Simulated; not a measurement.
# Sr4Sn2Se8, a composed functional: a self-consistent calculation at fixed positions

Program: an electronic-structure code (development build), plane waves with its own PAW datasets. The cell is a known structure type with other elements put in, at an estimated volume. It was generated, and needn't be a real material.

## Input

Lengths are in Å, energies in eV and positions fractional. Keys for the starting density, mixing and convergence are left out.

```yaml
crystal:
  lattice:
    - [-10.339479, 0.0, 0.0]
    - [0.0, -5.342807, 3.753178]
    - [0.0, 5.342807, 3.753178]
  atoms:
    - { symbol: Sr, position: [0.0, 0.20747, 0.20747] }
    - { symbol: Sr, position: [0.5, 0.20747, 0.20747] }
    - { symbol: Sr, position: [0.75, 0.47938, 0.85786] }
    - { symbol: Sr, position: [0.25, 0.85786, 0.47938] }
    - { symbol: Sn, position: [0.75, 0.90394, 0.45694] }
    - { symbol: Sn, position: [0.25, 0.45694, 0.90394] }
    - { symbol: Se, position: [0.9438, 0.09856, 0.64564] }
    - { symbol: Se, position: [0.0562, 0.64564, 0.09856] }
    - { symbol: Se, position: [0.5562, 0.09856, 0.64564] }
    - { symbol: Se, position: [0.4438, 0.64564, 0.09856] }
    - { symbol: Se, position: [0.75, 0.5092, 0.3848] }
    - { symbol: Se, position: [0.25, 0.3848, 0.5092] }
    - { symbol: Se, position: [0.75, 0.9522, 0.0936] }
    - { symbol: Se, position: [0.25, 0.0936, 0.9522] }
kpoints:
  mp_grid: { grid: [2, 3, 3], shift: [0.0, 0.0, 0.0] }
magnetization:
  spin_polarized: false
scf:
  occupations: { method: fermi_dirac, width: 0.0385 }
  lower_state_search: "off"
hamiltonian:
  pseudopotentials: { kind: paw }
  xc: { exchange: b88, correlation: pbe }
basis:
  ecutwfc: 420
```

## Result

- Free energy: -70178.5284 eV per cell, -5012.7520 eV per atom (its zero depends on the PAW datasets)
- Energy extrapolated to zero smearing: -70178.5284 eV per cell
- Valence electrons: 196
- k-points at the start of the run: 8
- Spin: not polarised

Electrons near each atom are the smooth valence density's integral over a sphere (radii in Å: Sr 1.40, Sn 1.40, Se 1.40). The spheres may overlap, only waves up to 11 Å⁻¹ are summed, and the values aren't ionic charges.

| Atom | Electrons |
|---|---|
| Sr 1 | 8.01 |
| Sr 2 | 8.01 |
| Sr 3 | 8.00 |
| Sr 4 | 8.00 |
| Sn 5 | 12.48 |
| Sn 6 | 12.48 |
| Se 7 | 15.07 |
| Se 8 | 15.07 |
| Se 9 | 15.07 |
| Se 10 | 15.07 |
| Se 11 | 15.10 |
| Se 12 | 15.10 |
| Se 13 | 15.16 |
| Se 14 | 15.16 |

Long-wave Fourier components of the smooth valence density, as its integral over the cell times exp(-iG·r), in electrons:

| h k l | d, Å | Re | Im |
|---|---|---|---|
| 0 0 1 | 6.142 | 6.15 | -12.9 |
| 0 1 0 | 6.142 | 6.15 | -12.9 |
| 0 1 -1 | 5.343 | -33.4 | 0.00 |
| 1 0 1 | 5.281 | 11.5 | -20.4 |
| 1 0 -1 | 5.281 | -11.5 | -20.4 |
| 1 1 0 | 5.281 | -11.5 | 20.4 |
| 1 -1 0 | 5.281 | 11.5 | 20.4 |
| 2 0 0 | 5.170 | -35.6 | 0.00 |
| 1 1 -1 | 4.747 | 0.99 | 0.00 |
| 1 -1 1 | 4.747 | -0.99 | 0.00 |
| 2 0 1 | 3.955 | 10.2 | -3.42 |
| 2 0 -1 | 3.955 | 10.2 | 3.42 |
| 2 1 0 | 3.955 | 10.2 | -3.42 |
| 2 -1 0 | 3.955 | 10.2 | 3.42 |

This state isn't known to be the ground state.
